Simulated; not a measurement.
# Cd2Pd4Gd4, PBEsol: a self-consistent calculation at fixed positions

Program: an electronic-structure code (development build), plane waves with its own PAW datasets. The cell is a known structure type with other elements put in, at an estimated volume. It was generated, and needn't be a real material.

## Input

Lengths are in Å, energies in eV and positions fractional. Keys for the starting density, mixing and convergence are left out.

```yaml
crystal:
  lattice:
    - [7.592062, 0.0, 0.0]
    - [0.0, 7.592062, 0.0]
    - [0.0, 0.0, 3.629468]
  atoms:
    - { symbol: Cd, position: [0.0, 0.0, 0.0] }
    - { symbol: Cd, position: [0.5, 0.5, 0.0] }
    - { symbol: Pd, position: [0.3762, 0.8762, 0.0] }
    - { symbol: Pd, position: [0.1238, 0.3762, 0.0] }
    - { symbol: Pd, position: [0.6238, 0.1238, 0.0] }
    - { symbol: Pd, position: [0.8762, 0.6238, 0.0] }
    - { symbol: Gd, position: [0.1746, 0.6746, 0.5] }
    - { symbol: Gd, position: [0.3254, 0.1746, 0.5] }
    - { symbol: Gd, position: [0.8254, 0.3254, 0.5] }
    - { symbol: Gd, position: [0.6746, 0.8254, 0.5] }
kpoints:
  mp_grid: { grid: [3, 3, 5], shift: [0.5, 0.5, 0.5] }
magnetization:
  spin_polarized: false
scf:
  occupations: { method: fermi_dirac }
  lower_state_search: "off"
hamiltonian:
  pseudopotentials: { kind: paw }
  xc: pbesol
basis:
  ecutwfc: 420
```

## Result

- Free energy: -80886.0700 eV per cell, -8088.6070 eV per atom (its zero depends on the PAW datasets)
- Energy extrapolated to zero smearing: -80884.3889 eV per cell
- Valence electrons: 184
- k-points at the start of the run: 9
- Spin: not polarised

Electrons near each atom are the smooth valence density's integral over a sphere (radii in Å: Cd 1.40, Pd 1.40, Gd 1.40). The spheres may overlap, only waves up to 11 Å⁻¹ are summed, and the values aren't ionic charges.

| Atom | Electrons |
|---|---|
| Cd 1 | 18.80 |
| Cd 2 | 18.80 |
| Pd 3 | 17.44 |
| Pd 4 | 17.44 |
| Pd 5 | 17.44 |
| Pd 6 | 17.44 |
| Gd 7 | 15.96 |
| Gd 8 | 15.96 |
| Gd 9 | 15.96 |
| Gd 10 | 15.96 |

Long-wave Fourier components of the smooth valence density, as its integral over the cell times exp(-iG·r), in electrons:

| h k l | d, Å | Re | Im |
|---|---|---|---|
| 1 1 0 | 5.368 | -9.15 | 0.00 |
| 1 -1 0 | 5.368 | -9.15 | 0.00 |
| 0 2 0 | 3.796 | 2.36 | 0.00 |
| 2 0 0 | 3.796 | 2.36 | 0.00 |
| 0 0 1 | 3.630 | 34.8 | 0.00 |
| 1 2 0 | 3.395 | 2.22 | 0.00 |
| 1 -2 0 | 3.395 | -2.22 | 0.00 |
| 2 1 0 | 3.395 | -2.22 | 0.00 |
| 2 -1 0 | 3.395 | 2.22 | 0.00 |
| 1 1 1 | 3.007 | 12.1 | 0.00 |
| 1 1 -1 | 3.007 | 12.1 | 0.00 |
| 1 -1 1 | 3.007 | 12.1 | 0.00 |
| 1 -1 -1 | 3.007 | 12.1 | 0.00 |
| 2 2 0 | 2.684 | 37.8 | 0.00 |

This state isn't known to be the ground state.
